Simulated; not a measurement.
# Ag4Ta2Se8K2, PBE: a self-consistent calculation at fixed positions

Program: an electronic-structure code (development build), plane waves with its own PAW datasets. The cell is a slab in vacuum. It was generated, and needn't be a real material.

## Input

Lengths are in Å, energies in eV and positions fractional. Keys for the starting density, mixing and convergence are left out.

```yaml
crystal:
  lattice:
    - [12.49202, 0.0, 0.0]
    - [1.279495, 5.500617, 0.0]
    - [0.0, 0.0, 22.32516933]
  atoms:
    - { symbol: Ag, position: [0.058849, 0.893197, 0.47983953] }
    - { symbol: Ag, position: [0.590826, 0.118383, 0.49903796] }
    - { symbol: Ta, position: [0.037647, 0.374262, 0.48224894] }
    - { symbol: Ta, position: [0.570322, 0.660313, 0.49084893] }
    - { symbol: Se, position: [0.170559, 0.557972, 0.54092921] }
    - { symbol: Se, position: [0.463269, 0.902646, 0.42463406] }
    - { symbol: K, position: [0.334416, 0.982052, 0.59365665] }
    - { symbol: K, position: [0.355474, 0.450558, 0.38073619] }
    - { symbol: Se, position: [0.937837, 0.676842, 0.42751162] }
    - { symbol: Se, position: [0.705127, 0.755822, 0.55699925] }
    - { symbol: Ag, position: [0.629552, 0.590066, 0.61926381] }
    - { symbol: Ag, position: [0.816845, 0.448383, 0.49268886] }
    - { symbol: Se, position: [0.164079, 0.076342, 0.40428527] }
    - { symbol: Se, position: [0.496843, 0.381145, 0.56243001] }
    - { symbol: Se, position: [0.947644, 0.15984, 0.54363438] }
    - { symbol: Se, position: [0.683726, 0.293378, 0.4295599] }
kpoints:
  mp_grid: { grid: [2, 3, 1], shift: [0.0, 0.5, 0.0] }
magnetization:
  spin_polarized: false
scf:
  occupations: { method: cold, width: 0.0617 }
  lower_state_search: "off"
hamiltonian:
  pseudopotentials: { kind: paw }
  xc: pbe
efield:
  axis: 3
  dipole_correction: true
basis:
  ecutwfc: 420
```

## Result

- Free energy: -97056.2153 eV per cell, -6066.0135 eV per atom (its zero depends on the PAW datasets)
- Energy extrapolated to zero smearing: -97056.2161 eV per cell
- Valence electrons: 248
- k-points at the start of the run: 4
- Spin: not polarised

Electrons near each atom are the smooth valence density's integral over a sphere (radii in Å: Ag 1.40, Ta 1.40, Se 1.40, K 1.40). The spheres may overlap, only waves up to 11 Å⁻¹ are summed, and the values aren't ionic charges.

| Atom | Electrons |
|---|---|
| Ag 1 | 18.53 |
| Ag 2 | 18.64 |
| Ta 3 | 11.58 |
| Ta 4 | 11.50 |
| Se 5 | 15.09 |
| Se 6 | 15.25 |
| K 7 | 7.78 |
| K 8 | 7.80 |
| Se 9 | 15.35 |
| Se 10 | 15.91 |
| Ag 11 | 18.49 |
| Ag 12 | 18.46 |
| Se 13 | 14.99 |
| Se 14 | 15.40 |
| Se 15 | 15.54 |
| Se 16 | 15.21 |

Long-wave Fourier components of the smooth valence density, as its integral over the cell times exp(-iG·r), in electrons:

| h k l | d, Å | Re | Im |
|---|---|---|---|
| 0 0 1 | 22.325 | -226 | -3.94 |
| 1 0 0 | 12.167 | -8.52 | 31.2 |
| 0 0 2 | 11.163 | 167 | 7.51 |
| 1 0 1 | 10.684 | -9.74 | -43.8 |
| 1 0 -1 | 10.684 | 16.3 | -17.1 |
| 1 0 2 | 8.225 | 27.4 | 49.4 |
| 1 0 -2 | 8.225 | -8.36 | 7.36 |
| 0 0 3 | 7.442 | -95.0 | -9.77 |
| 1 0 3 | 6.348 | -34.4 | -45.8 |
| 1 0 -3 | 6.348 | -11.0 | -5.00 |
| 2 0 0 | 6.084 | 30.7 | -48.1 |
| 2 0 1 | 5.870 | -21.2 | 40.1 |
| 2 0 -1 | 5.870 | -40.2 | 47.8 |
| 0 0 4 | 5.581 | 32.4 | 9.32 |

This state isn't known to be the ground state.
